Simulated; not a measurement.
# S7P2Hg2, r2SCAN: a self-consistent calculation at fixed positions

Program: an electronic-structure code (development build), plane waves with its own PAW datasets. The cell matches entry 1537460 of the Crystallography Open Database, at 0.968 times its volume per atom.

## Input

Lengths are in Å, energies in eV and positions fractional. Keys for the starting density, mixing and convergence are left out.

```yaml
crystal:
  lattice:
    - [5.38521141, 2.88230246, 0.0]
    - [5.38521141, -2.88230246, 0.0]
    - [1.92307497, 0.0, -7.81169755]
  atoms:
    - { symbol: S, position: [0.7886, 0.264, 0.7638] }
    - { symbol: S, position: [0.736, 0.2114, 0.2362] }
    - { symbol: S, position: [0.6253, 0.8933, 0.6437] }
    - { symbol: S, position: [0.1067, 0.3747, 0.3563] }
    - { symbol: P, position: [0.9208, 0.9054, 0.7056] }
    - { symbol: P, position: [0.0946, 0.0792, 0.2944] }
    - { symbol: Hg, position: [0.2092, 0.2092, 0.8025] }
    - { symbol: Hg, position: [0.7908, 0.7908, 0.1975] }
    - { symbol: S, position: [0.1217, 0.6249, 0.8926] }
    - { symbol: S, position: [0.3751, 0.8783, 0.1074] }
    - { symbol: S, position: [0.2188, 0.7812, 0.5] }
kpoints:
  mp_grid: { grid: [4, 4, 3], shift: [0.5, 0.5, 0.0] }
magnetization:
  spin_polarized: false
scf:
  occupations: { method: methfessel_paxton, width: 0.0514 }
  lower_state_search: "off"
hamiltonian:
  pseudopotentials: { kind: paw }
  xc: r2scan
basis:
  ecutwfc: 500
```

## Result

- Free energy: -35517.3675 eV per cell, -3228.8516 eV per atom (its zero depends on the PAW datasets)
- Energy extrapolated to zero smearing: -35517.3675 eV per cell
- Valence electrons: 92
- k-points at the start of the run: 16
- Spin: not polarised

Electrons near each atom are the smooth valence density's integral over a sphere (radii in Å: S 1.32, P 1.39, Hg 1.40). The spheres may overlap, only waves up to 11 Å⁻¹ are summed, and the values aren't ionic charges.

| Atom | Electrons |
|---|---|
| S 1 | 5.49 |
| S 2 | 5.49 |
| S 3 | 5.50 |
| S 4 | 5.50 |
| P 5 | 5.73 |
| P 6 | 5.73 |
| Hg 7 | 18.61 |
| Hg 8 | 18.61 |
| S 9 | 5.50 |
| S 10 | 5.50 |
| S 11 | 5.57 |

Long-wave Fourier components of the smooth valence density, as its integral over the cell times exp(-iG·r), in electrons:

| h k l | d, Å | Re | Im |
|---|---|---|---|
| 0 0 1 | 7.812 | 6.95 | 0.00 |
| 1 1 0 | 5.229 | -22.2 | 0.00 |
| 0 1 0 | 5.048 | 16.0 | 1.55 |
| 1 0 0 | 5.048 | 16.0 | -1.55 |
| 1 1 1 | 4.923 | -2.09 | 0.00 |
| 0 1 1 | 4.482 | 22.1 | -0.32 |
| 1 0 1 | 4.482 | 22.1 | 0.32 |
| 0 1 -1 | 4.033 | -20.6 | 0.33 |
| 1 0 -1 | 4.033 | -20.6 | -0.33 |
| 1 1 -1 | 3.933 | -14.2 | 0.00 |
| 0 0 2 | 3.906 | -31.4 | 0.00 |
| 1 1 2 | 3.564 | 21.4 | 0.00 |
| 0 1 2 | 3.278 | 12.6 | 0.83 |
| 1 0 2 | 3.278 | 12.6 | -0.83 |

This state isn't known to be the ground state.
